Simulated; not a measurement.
# Mo4S4Hg6, a composed functional: a self-consistent calculation at fixed positions

Program: an electronic-structure code (development build), plane waves with its own PAW datasets. The cell is a known structure type with other elements put in, then strained and with its atoms displaced. It was generated, and needn't be a real material.

## Input

Lengths are in Å, energies in eV and positions fractional. Keys for the starting density, mixing and convergence are left out.

```yaml
crystal:
  lattice:
    - [-4.093421, 4.235652, 4.325267]
    - [4.099716, -4.162133, 4.258043]
    - [4.315295, 4.384007, -4.251748]
  atoms:
    - { symbol: Mo, position: [0.081598, 0.085525, 0.079748] }
    - { symbol: Mo, position: [0.498911, 0.002316, 0.422276] }
    - { symbol: Mo, position: [0.412887, 0.495182, 0.991319] }
    - { symbol: Mo, position: [0.994163, 0.417209, 0.497645] }
    - { symbol: S, position: [0.568453, 0.571833, 0.572924] }
    - { symbol: S, position: [0.502825, 0.999824, 0.923948] }
    - { symbol: S, position: [0.92528, 0.506058, 0.001974] }
    - { symbol: S, position: [0.994355, 0.92833, 0.501692] }
    - { symbol: Hg, position: [0.2553, 0.574542, 0.328351] }
    - { symbol: Hg, position: [0.740934, 0.910676, 0.168609] }
    - { symbol: Hg, position: [0.322141, 0.254374, 0.587511] }
    - { symbol: Hg, position: [0.16805, 0.742232, 0.913953] }
    - { symbol: Hg, position: [0.587488, 0.337725, 0.25675] }
    - { symbol: Hg, position: [0.919216, 0.171314, 0.751682] }
kpoints:
  mp_grid: { grid: [3, 3, 3], shift: [0.0, 0.0, 0.5] }
magnetization:
  spin_polarized: false
scf:
  occupations: { method: fermi_dirac, width: 0.0521 }
  lower_state_search: "off"
hamiltonian:
  pseudopotentials: { kind: paw }
  xc: { exchange: { rpw86: 0.31, pbe: 0.69 }, correlation: pbe }
basis:
  ecutwfc: 420
```

## Result

- Free energy: -106512.5545 eV per cell, -7608.0396 eV per atom (its zero depends on the PAW datasets)
- Energy extrapolated to zero smearing: -106512.4523 eV per cell
- Valence electrons: 200
- k-points at the start of the run: 14
- Spin: not polarised

Electrons near each atom are the smooth valence density's integral over a sphere (radii in Å: Mo 1.40, S 1.32, Hg 1.40). The spheres may overlap, only waves up to 11 Å⁻¹ are summed, and the values aren't ionic charges.

| Atom | Electrons |
|---|---|
| Mo 1 | 12.30 |
| Mo 2 | 12.30 |
| Mo 3 | 12.36 |
| Mo 4 | 12.33 |
| S 5 | 5.23 |
| S 6 | 5.16 |
| S 7 | 5.18 |
| S 8 | 5.22 |
| Hg 9 | 18.77 |
| Hg 10 | 18.76 |
| Hg 11 | 18.81 |
| Hg 12 | 18.78 |
| Hg 13 | 18.77 |
| Hg 14 | 18.80 |

Long-wave Fourier components of the smooth valence density, as its integral over the cell times exp(-iG·r), in electrons:

| h k l | d, Å | Re | Im |
|---|---|---|---|
| 0 0 1 | 6.178 | -0.30 | -19.1 |
| 1 0 0 | 6.131 | -0.16 | -20.6 |
| 0 1 -1 | 6.027 | -0.99 | 20.7 |
| 0 1 0 | 6.008 | -3.10 | -21.2 |
| 1 0 -1 | 6.003 | -1.93 | -22.1 |
| 1 -1 0 | 5.864 | 1.17 | 23.2 |
| 1 -1 1 | 4.305 | 4.25 | 0.43 |
| 1 1 -1 | 4.291 | 5.14 | 0.40 |
| 1 -1 -1 | 4.203 | 4.33 | 0.92 |
| 1 0 1 | 3.584 | 20.1 | 27.9 |
| 1 1 0 | 3.546 | 16.5 | 26.8 |
| 0 1 -2 | 3.541 | 18.1 | 28.8 |
| 0 1 1 | 3.529 | 18.5 | 28.9 |
| 1 0 -2 | 3.507 | -16.4 | -25.4 |

This state isn't known to be the ground state.
